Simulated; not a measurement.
# Zr4Co4Ge4, a composed functional: a self-consistent calculation at fixed positions

Program: an electronic-structure code (development build), plane waves with its own PAW datasets. The cell is a known structure type with other elements put in, then strained and with its atoms displaced. It was generated, and needn't be a real material.

## Input

Lengths are in Å, energies in eV and positions fractional. Keys for the starting density, mixing and convergence are left out.

```yaml
crystal:
  lattice:
    - [6.657775, -0.142233, 0.070449]
    - [-0.08945, 3.958175, 0.056641]
    - [0.075546, 0.09658, 7.077245]
  atoms:
    - { symbol: Zr, position: [0.004836, 0.24172, 0.689864] }
    - { symbol: Zr, position: [0.492066, 0.74747, 0.19039] }
    - { symbol: Zr, position: [0.505928, 0.23651, 0.814397] }
    - { symbol: Zr, position: [0.987271, 0.741878, 0.309294] }
    - { symbol: Co, position: [0.349443, 0.24465, 0.443459] }
    - { symbol: Co, position: [0.146996, 0.752824, 0.953115] }
    - { symbol: Co, position: [0.845253, 0.241352, 0.054038] }
    - { symbol: Co, position: [0.657763, 0.760968, 0.554659] }
    - { symbol: Ge, position: [0.217557, 0.254379, 0.117009] }
    - { symbol: Ge, position: [0.297239, 0.740701, 0.620789] }
    - { symbol: Ge, position: [0.714246, 0.247742, 0.379933] }
    - { symbol: Ge, position: [0.780322, 0.761772, 0.882211] }
kpoints:
  mp_grid: { grid: [3, 5, 3], shift: [0.5, 0.5, 0.0] }
magnetization:
  spin_polarized: false
scf:
  occupations: { method: fermi_dirac, width: 0.0306 }
  lower_state_search: "off"
hamiltonian:
  pseudopotentials: { kind: paw }
  xc: { exchange: { pbe: 0.46, rpbe: 0.54 }, correlation: pbesol }
basis:
  ecutwfc: 420
```

## Result

- Free energy: -54537.5737 eV per cell, -4544.7978 eV per atom (its zero depends on the PAW datasets)
- Energy extrapolated to zero smearing: -54537.5512 eV per cell
- Valence electrons: 172
- k-points at the start of the run: 23
- Spin: not polarised

Electrons near each atom are the smooth valence density's integral over a sphere (radii in Å: Zr 1.40, Co 1.39, Ge 1.40). The spheres may overlap, only waves up to 11 Å⁻¹ are summed, and the values aren't ionic charges.

| Atom | Electrons |
|---|---|
| Zr 1 | 10.03 |
| Zr 2 | 10.07 |
| Zr 3 | 10.07 |
| Zr 4 | 10.08 |
| Co 5 | 16.96 |
| Co 6 | 16.98 |
| Co 7 | 17.00 |
| Co 8 | 17.01 |
| Ge 9 | 13.45 |
| Ge 10 | 13.42 |
| Ge 11 | 13.51 |
| Ge 12 | 13.46 |

Long-wave Fourier components of the smooth valence density, as its integral over the cell times exp(-iG·r), in electrons:

| h k l | d, Å | Re | Im |
|---|---|---|---|
| 0 0 1 | 7.074 | 0.95 | -0.92 |
| 1 0 0 | 6.652 | -1.07 | 1.52 |
| 1 0 1 | 4.900 | 26.8 | -1.07 |
| 1 0 -1 | 4.793 | 27.9 | -0.11 |
| 0 1 0 | 3.954 | 3.06 | -0.02 |
| 0 0 2 | 3.537 | 25.8 | -0.48 |
| 0 1 1 | 3.494 | -20.0 | 1.53 |
| 1 -1 0 | 3.467 | 0.33 | 2.45 |
| 0 1 -1 | 3.410 | 21.1 | -1.46 |
| 1 1 0 | 3.334 | -1.20 | 2.72 |
| 2 0 0 | 3.326 | -28.5 | 1.89 |
| 1 0 2 | 3.152 | -12.7 | -0.46 |
| 1 -1 -1 | 3.130 | -9.03 | -1.10 |
| 1 -1 1 | 3.097 | -13.1 | 0.10 |

This state isn't known to be the ground state.
